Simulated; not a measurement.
# Au2Se8Cu2, PBE: a self-consistent calculation at fixed positions

Program: an electronic-structure code (development build), plane waves with its own PAW datasets. The cell is strained, with displaced atoms. It was generated, and needn't be a real material.

## Input

Lengths are in Å, energies in eV and positions fractional. Keys for the starting density, mixing and convergence are left out.

```yaml
crystal:
  lattice:
    - [4.106112, 0.002719, 0.003494]
    - [0.00469, 7.225077, 0.004353]
    - [-0.440813, 0.00443, 7.815996]
  atoms:
    - { symbol: Au, position: [0.532048, 0.014274, 0.005277] }
    - { symbol: Au, position: [0.491131, 0.497128, 0.994064] }
    - { symbol: Se, position: [0.078153, 0.243516, 0.641433] }
    - { symbol: Se, position: [0.959409, 0.759053, 0.374297] }
    - { symbol: Se, position: [0.434283, 0.988551, 0.692651] }
    - { symbol: Se, position: [0.588488, 0.504288, 0.295277] }
    - { symbol: Se, position: [0.588614, 0.005219, 0.300215] }
    - { symbol: Se, position: [0.397548, 0.507835, 0.673029] }
    - { symbol: Cu, position: [0.972019, 0.245847, 0.324259] }
    - { symbol: Cu, position: [0.015089, 0.758401, 0.663322] }
    - { symbol: Se, position: [0.115518, 0.249602, 0.06586] }
    - { symbol: Se, position: [0.834717, 0.746463, 0.931481] }
kpoints:
  mp_grid: { grid: [5, 3, 3], shift: [0.5, 0.5, 0.0] }
magnetization:
  spin_polarized: false
scf:
  occupations: { method: fermi_dirac }
  lower_state_search: "off"
hamiltonian:
  pseudopotentials: { kind: paw }
  xc: pbe
basis:
  ecutwfc: 420
```

## Result

- Free energy: -83300.4377 eV per cell, -6941.7031 eV per atom (its zero depends on the PAW datasets)
- Energy extrapolated to zero smearing: -83300.4181 eV per cell
- Valence electrons: 204
- k-points at the start of the run: 23
- Spin: not polarised

Electrons near each atom are the smooth valence density's integral over a sphere (radii in Å: Au 1.40, Se 1.40, Cu 1.40). The spheres may overlap, only waves up to 11 Å⁻¹ are summed, and the values aren't ionic charges.

| Atom | Electrons |
|---|---|
| Au 1 | 18.18 |
| Au 2 | 18.14 |
| Se 3 | 15.09 |
| Se 4 | 15.11 |
| Se 5 | 15.14 |
| Se 6 | 15.16 |
| Se 7 | 15.27 |
| Se 8 | 15.14 |
| Cu 9 | 18.96 |
| Cu 10 | 18.96 |
| Se 11 | 15.37 |
| Se 12 | 15.35 |

Long-wave Fourier components of the smooth valence density, as its integral over the cell times exp(-iG·r), in electrons:

| h k l | d, Å | Re | Im |
|---|---|---|---|
| 0 0 1 | 7.816 | 3.80 | -0.75 |
| 0 1 0 | 7.225 | 2.47 | -0.20 |
| 0 1 1 | 5.309 | -23.3 | -4.81 |
| 0 1 -1 | 5.302 | 21.8 | -4.39 |
| 1 0 0 | 4.100 | -0.14 | 3.80 |
| 0 0 2 | 3.908 | -12.1 | -5.07 |
| 1 0 -1 | 3.716 | -54.6 | 7.28 |
| 0 2 0 | 3.612 | -4.84 | -2.18 |
| 1 1 0 | 3.568 | -20.4 | 3.94 |
| 1 -1 0 | 3.564 | 22.7 | 6.96 |
| 1 0 1 | 3.551 | -2.25 | 5.31 |
| 0 1 2 | 3.439 | -16.2 | 2.04 |
| 0 1 -2 | 3.436 | 10.9 | 1.47 |
| 1 1 -1 | 3.306 | 2.61 | 2.50 |

This state isn't known to be the ground state.
